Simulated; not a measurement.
# SH2, PBE: a self-consistent calculation at fixed positions

Program: an electronic-structure code (development build), plane waves with its own PAW datasets. The cell is a known structure type with other elements put in, then strained and with its atoms displaced. It was generated, and needn't be a real material.

## Input

Lengths are in Å, energies in eV and positions fractional. Keys for the starting density, mixing and convergence are left out.

```yaml
crystal:
  lattice:
    - [0.006498, 2.818415, 2.848085]
    - [2.77451, 0.018013, 2.836569]
    - [2.822071, 2.85446, -0.029547]
  atoms:
    - { symbol: S, position: [0.980058, 0.005722, 0.035326] }
    - { symbol: H, position: [0.195602, 0.345934, 0.225762] }
    - { symbol: H, position: [0.835113, 0.777944, 0.705422] }
kpoints:
  mp_grid: { grid: [6, 6, 5], shift: [0.5, 0.0, 0.0] }
magnetization:
  spin_polarized: false
scf:
  occupations: { method: fermi_dirac }
  lower_state_search: "off"
hamiltonian:
  pseudopotentials: { kind: paw }
  xc: pbe
basis:
  ecutwfc: 420
```

## Result

- Free energy: -930.0461 eV per cell, -310.0154 eV per atom (its zero depends on the PAW datasets)
- Energy extrapolated to zero smearing: -930.0375 eV per cell
- Valence electrons: 8
- k-points at the start of the run: 90
- Spin: not polarised

Electrons near each atom are the smooth valence density's integral over a sphere (radii in Å: S 1.32, H 0.66). The spheres may overlap, only waves up to 11 Å⁻¹ are summed, and the values aren't ionic charges.

| Atom | Electrons |
|---|---|
| S 1 | 4.85 |
| H 2 | 0.40 |
| H 3 | 0.39 |

Long-wave Fourier components of the smooth valence density, as the integral over the cell of the density times exp(-iG·r), in electrons:

| h k l | d, Å | Re | Im |
|---|---|---|---|
| 0 0 1 | 3.307 | 2.79 | -0.68 |
| 1 1 1 | 3.262 | 2.67 | -0.32 |
| 1 0 0 | 3.251 | 3.26 | 0.30 |
| 0 1 0 | 3.233 | 2.63 | 0.02 |
| 1 1 0 | 2.857 | 1.42 | 0.74 |
| 1 0 1 | 2.827 | 1.33 | -0.38 |
| 0 1 1 | 2.794 | 1.22 | -0.39 |
| 0 1 -1 | 2.016 | 1.25 | -0.25 |
| 1 0 -1 | 2.012 | 1.20 | 0.06 |
| 1 1 2 | 2.007 | 1.31 | -0.27 |
| 2 1 1 | 2.003 | 1.17 | -0.20 |
| 1 2 1 | 1.983 | 1.14 | -0.53 |
| 1 -1 0 | 1.969 | 1.10 | 0.27 |
| 1 1 -1 | 1.730 | 0.38 | -0.01 |

This state isn't known to be the ground state.
